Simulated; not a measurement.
# Y4Ga4H8, a composed functional: a self-consistent calculation at fixed positions

Program: an electronic-structure code (development build), plane waves with its own PAW datasets. The cell is a known structure type with other elements put in, at an estimated volume. It was generated, and needn't be a real material.

## Input

Lengths are in Å, energies in eV and positions fractional. Keys for the starting density, mixing and convergence are left out.

```yaml
crystal:
  lattice:
    - [6.816799, 0.0, 0.0]
    - [0.0, 4.100725, 0.0]
    - [0.0, 0.0, 8.730983]
  atoms:
    - { symbol: "Y", position: [0.3828, 0.25, 0.1734] }
    - { symbol: "Y", position: [0.1172, 0.75, 0.6734] }
    - { symbol: "Y", position: [0.8828, 0.25, 0.3266] }
    - { symbol: "Y", position: [0.6172, 0.75, 0.8266] }
    - { symbol: Ga, position: [0.4365, 0.25, 0.5351] }
    - { symbol: Ga, position: [0.0635, 0.75, 0.0351] }
    - { symbol: Ga, position: [0.9365, 0.25, 0.9649] }
    - { symbol: Ga, position: [0.5635, 0.75, 0.4649] }
    - { symbol: H, position: [0.2229, 0.25, 0.4822] }
    - { symbol: H, position: [0.2771, 0.75, 0.9822] }
    - { symbol: H, position: [0.7229, 0.25, 0.0178] }
    - { symbol: H, position: [0.7771, 0.75, 0.5178] }
    - { symbol: H, position: [0.1044, 0.75, 0.2056] }
    - { symbol: H, position: [0.3956, 0.25, 0.7056] }
    - { symbol: H, position: [0.6044, 0.75, 0.2944] }
    - { symbol: H, position: [0.8956, 0.25, 0.7944] }
kpoints:
  mp_grid: { grid: [3, 5, 2], shift: [0.0, 0.0, 0.0] }
magnetization:
  spin_polarized: false
scf:
  occupations: { method: fermi_dirac, width: 0.0415 }
  lower_state_search: "off"
hamiltonian:
  pseudopotentials: { kind: paw }
  xc: { exchange: r2scan, correlation: pbesol }
basis:
  ecutwfc: 500
```

## Result

- Free energy: -30774.5818 eV per cell, -1923.4114 eV per atom (its zero depends on the PAW datasets)
- Energy extrapolated to zero smearing: -30774.5587 eV per cell
- Valence electrons: 104
- k-points at the start of the run: 12
- Spin: not polarised

Electrons near each atom are the smooth valence density's integral over a sphere (radii in Å: Y 1.40, Ga 1.40, H 0.66). The spheres may overlap, only waves up to 11 Å⁻¹ are summed, and the values aren't ionic charges.

| Atom | Electrons |
|---|---|
| Y 1 | 8.76 |
| Y 2 | 8.76 |
| Y 3 | 8.76 |
| Y 4 | 8.76 |
| Ga 5 | 12.81 |
| Ga 6 | 12.81 |
| Ga 7 | 12.81 |
| Ga 8 | 12.81 |
| H 9 | 0.69 |
| H 10 | 0.69 |
| H 11 | 0.69 |
| H 12 | 0.69 |
| H 13 | 0.70 |
| H 14 | 0.70 |
| H 15 | 0.70 |
| H 16 | 0.70 |

Long-wave Fourier components of the smooth valence density, as its integral over the cell times exp(-iG·r), in electrons:

| h k l | d, Å | Re | Im |
|---|---|---|---|
| 1 0 1 | 5.373 | 29.8 | 0.00 |
| 1 0 -1 | 5.373 | 29.8 | 0.00 |
| 0 0 2 | 4.365 | 22.9 | 0.00 |
| 0 1 1 | 3.712 | -11.4 | 0.00 |
| 0 1 -1 | 3.712 | 11.4 | 0.00 |
| 1 0 2 | 3.676 | -20.9 | 0.00 |
| 1 0 -2 | 3.676 | 20.9 | 0.00 |
| 2 0 0 | 3.408 | 27.8 | 0.00 |
| 1 1 1 | 3.260 | 10.7 | 0.00 |
| 1 1 -1 | 3.260 | 10.7 | 0.00 |
| 1 -1 1 | 3.260 | -10.7 | 0.00 |
| 1 -1 -1 | 3.260 | -10.7 | 0.00 |
| 2 0 1 | 3.175 | 10.4 | 0.00 |
| 2 0 -1 | 3.175 | -10.4 | 0.00 |

This state isn't known to be the ground state.
